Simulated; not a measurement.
# Cu2La2Se2O2, PBEsol: a self-consistent calculation at fixed positions

Program: an electronic-structure code (development build), plane waves with its own PAW datasets. The cell matches entry 1532344 of the Crystallography Open Database, at 1.047 times its volume per atom.

## Input

Lengths are in Å, energies in eV and positions fractional. Keys for the starting density, mixing and convergence are left out.

```yaml
crystal:
  lattice:
    - [4.129302, 0.0, 0.0]
    - [0.0, 4.129302, 0.0]
    - [0.0, 0.0, 8.932004]
  atoms:
    - { symbol: Cu, position: [0.25, 0.75, 0.5] }
    - { symbol: Cu, position: [0.75, 0.25, 0.5] }
    - { symbol: La, position: [0.25, 0.25, 0.1398] }
    - { symbol: La, position: [0.75, 0.75, 0.8602] }
    - { symbol: Se, position: [0.25, 0.25, 0.6698] }
    - { symbol: Se, position: [0.75, 0.75, 0.3302] }
    - { symbol: O, position: [0.25, 0.75, 0.0] }
    - { symbol: O, position: [0.75, 0.25, 0.0] }
kpoints:
  mp_grid: { grid: [4, 4, 2], shift: [0.0, 0.0, 0.0] }
magnetization:
  spin_polarized: false
scf:
  occupations: { method: fermi_dirac }
  lower_state_search: "off"
hamiltonian:
  pseudopotentials: { kind: paw }
  xc: pbesol
basis:
  ecutwfc: 420
```

## Result

- Free energy: -37481.0856 eV per cell, -4685.1357 eV per atom (its zero depends on the PAW datasets)
- Energy extrapolated to zero smearing: -37481.0854 eV per cell
- Valence electrons: 104
- k-points at the start of the run: 12
- Spin: not polarised

Electrons near each atom are the smooth valence density's integral over a sphere (radii in Å: Cu 1.40, La 1.40, Se 1.40, O 0.95). The spheres may overlap, only waves up to 11 Å⁻¹ are summed, and the values aren't ionic charges.

| Atom | Electrons |
|---|---|
| Cu 1 | 18.51 |
| Cu 2 | 18.51 |
| La 3 | 8.16 |
| La 4 | 8.16 |
| Se 5 | 15.19 |
| Se 6 | 15.19 |
| O 7 | 5.65 |
| O 8 | 5.65 |

Long-wave Fourier components of the smooth valence density, as its integral over the cell times exp(-iG·r), in electrons:

| h k l | d, Å | Re | Im |
|---|---|---|---|
| 0 0 1 | 8.932 | -27.4 | 0.00 |
| 0 0 2 | 4.466 | 27.6 | 0.00 |
| 0 1 1 | 3.748 | 13.2 | 0.00 |
| 0 1 -1 | 3.748 | -13.2 | 0.00 |
| 1 0 1 | 3.748 | 13.2 | 0.00 |
| 1 0 -1 | 3.748 | -13.2 | 0.00 |
| 0 1 2 | 3.032 | -26.6 | 0.00 |
| 0 1 -2 | 3.032 | 26.6 | 0.00 |
| 1 0 2 | 3.032 | -26.6 | 0.00 |
| 1 0 -2 | 3.032 | 26.6 | 0.00 |
| 0 0 3 | 2.977 | -5.35 | 0.00 |
| 1 1 0 | 2.920 | 8.64 | 0.00 |
| 1 -1 0 | 2.920 | -8.64 | 0.00 |
| 1 1 1 | 2.775 | -14.0 | 0.00 |

This state isn't known to be the ground state.
